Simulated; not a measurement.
# TlS2Co2, r2SCAN: a self-consistent calculation at fixed positions

Program: an electronic-structure code (development build), plane waves with its own PAW datasets. The cell is a known structure type with other elements put in, then strained and with its atoms displaced. It was generated, and needn't be a real material.

## Input

Lengths are in Å, energies in eV and positions fractional. Keys for the starting density, mixing and convergence are left out.

```yaml
crystal:
  lattice:
    - [-0.026525, 3.726827, 0.023846]
    - [3.808866, -0.026525, -0.002314]
    - [1.895228, 1.808327, -6.536754]
  atoms:
    - { symbol: Tl, position: [0.998235, 0.976668, 0.014845] }
    - { symbol: S, position: [0.359061, 0.366441, 0.29726] }
    - { symbol: S, position: [0.63692, 0.628969, 0.701032] }
    - { symbol: Co, position: [0.719543, 0.238896, 0.504176] }
    - { symbol: Co, position: [0.222084, 0.713788, 0.500724] }
kpoints:
  mp_grid: { grid: [5, 5, 3], shift: [0.0, 0.0, 0.0] }
magnetization:
  spin_polarized: false
scf:
  occupations: { method: fermi_dirac }
  lower_state_search: "off"
hamiltonian:
  pseudopotentials: { kind: paw }
  xc: r2scan
basis:
  ecutwfc: 500
```

## Result

- Free energy: -23534.2867 eV per cell, -4706.8573 eV per atom (its zero depends on the PAW datasets)
- Energy extrapolated to zero smearing: -23534.1775 eV per cell
- Valence electrons: 59
- k-points at the start of the run: 38
- Spin: not polarised

Electrons near each atom are the smooth valence density's integral over a sphere (radii in Å: Tl 1.40, S 1.32, Co 1.39). The spheres may overlap, only waves up to 11 Å⁻¹ are summed, and the values aren't ionic charges.

| Atom | Electrons |
|---|---|
| Tl 1 | 11.18 |
| S 2 | 5.51 |
| S 3 | 5.47 |
| Co 4 | 16.96 |
| Co 5 | 16.97 |

Long-wave Fourier components of the smooth valence density, as the integral over the cell of the density times exp(-iG·r), in electrons:

| h k l | d, Å | Re | Im |
|---|---|---|---|
| 0 0 1 | 6.547 | -23.6 | -0.56 |
| 0 1 1 | 3.658 | 7.30 | 0.70 |
| 0 1 0 | 3.656 | 1.35 | 0.81 |
| 1 0 0 | 3.596 | 3.61 | -0.01 |
| 1 0 1 | 3.572 | 4.42 | -0.74 |
| 0 0 2 | 3.274 | 28.8 | -2.25 |
| 0 1 2 | 2.871 | 8.75 | -0.44 |
| 0 1 -1 | 2.868 | 12.4 | 1.87 |
| 1 0 -1 | 2.852 | 11.3 | 0.80 |
| 1 0 2 | 2.816 | 11.1 | -0.97 |
| 1 -1 0 | 2.682 | -13.4 | -1.65 |
| 1 1 1 | 2.645 | -12.3 | -6.82 |
| 1 -1 -1 | 2.491 | 26.9 | 0.91 |
| 1 -1 1 | 2.474 | 27.0 | -0.80 |

This state isn't known to be the ground state. Spin polarisation was switched off, and a magnetic state may lie much lower.
